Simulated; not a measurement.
# Ag2Ho2, PBE +U: a self-consistent calculation at fixed positions

Program: an electronic-structure code (development build), plane waves with its own PAW datasets. The cell matches entry 1509379 of the Crystallography Open Database, at 0.988 times its volume per atom.

## Input

Lengths are in Å, energies in eV and positions fractional. Keys for the starting density, mixing and convergence are left out.

```yaml
crystal:
  lattice:
    - [3.57195672, 3.57195672, 0.0]
    - [0.0, 3.57195672, 3.57195672]
    - [3.57195672, 0.0, 3.57195672]
  atoms:
    - { symbol: Ag, position: [0.0, 0.0, 0.0] }
    - { symbol: Ag, position: [0.5, 0.5, 0.5] }
    - { symbol: Ho, position: [0.25, 0.25, 0.25], spin: 4.0 }
    - { symbol: Ho, position: [0.75, 0.75, 0.75], spin: -4.0 }
kpoints:
  mp_grid: { grid: [5, 5, 5], shift: [0.0, 0.0, 0.0] }
magnetization:
  spin_polarized: true
scf:
  occupations: { method: methfessel_paxton, width: 0.0937 }
hamiltonian:
  pseudopotentials: { kind: paw }
  xc: pbe
  hubbard:
    projectors: all-electron-ortho-atomic
    sites: [{ species: Ho, l: f, u_eff: 4.78 }]
basis:
  ecutwfc: 420
```

## Result

- Free energy: -37819.6810 eV per cell, -9454.9202 eV per atom (its zero depends on the PAW datasets)
- Energy extrapolated to zero smearing: -37819.6819 eV per cell
- Valence electrons: 80
- k-points at the start of the run: 63 (the crystal's symmetry wasn't imposed)
- Spin: collinear
- Total spin moment of the cell: about 0.0 μB

Electrons near each atom are the smooth valence density's integral over a sphere (radii in Å: Ag 1.40, Ho 1.40). The spheres may overlap, only waves up to 11 Å⁻¹ are summed, and the values aren't ionic charges. The spin moments are the program's own, from other spheres that don't overlap.

| Atom | Electrons | Spin moment, μB |
|---|---|---|
| Ag 1 | 18.17 | 0.00 |
| Ag 2 | 18.17 | 0.00 |
| Ho 3 | 18.74 | 4.02 |
| Ho 4 | 18.74 | -4.02 |

Long-wave Fourier components of the smooth valence density, as its integral over the cell times exp(-iG·r), in electrons:

| h k l | d, Å | Re | Im |
|---|---|---|---|
| 0 1 1 | 3.572 | -1.49 | 0.00 |
| 1 0 1 | 3.572 | -1.49 | 0.00 |
| 1 1 0 | 3.572 | -1.49 | 0.00 |
| 1 2 1 | 2.526 | 45.1 | 0.00 |
| 2 1 1 | 2.526 | 45.1 | 0.00 |
| 0 1 -1 | 2.526 | 45.1 | 0.00 |
| 1 0 -1 | 2.526 | 45.1 | 0.00 |
| 1 1 2 | 2.526 | 45.1 | 0.00 |
| 1 -1 0 | 2.526 | 45.1 | 0.00 |
| 0 0 2 | 2.062 | -2.12 | 0.00 |
| 0 2 0 | 2.062 | -2.12 | 0.00 |
| 2 0 0 | 2.062 | -2.12 | 0.00 |
| 2 2 2 | 2.062 | -2.13 | 0.00 |
| 0 2 2 | 1.786 | 29.9 | 0.00 |

A later search on this cell and these settings reached a lower state, so the state above isn't the ground state. An open f shell has many self-consistent states, and a run often ends in a higher one.
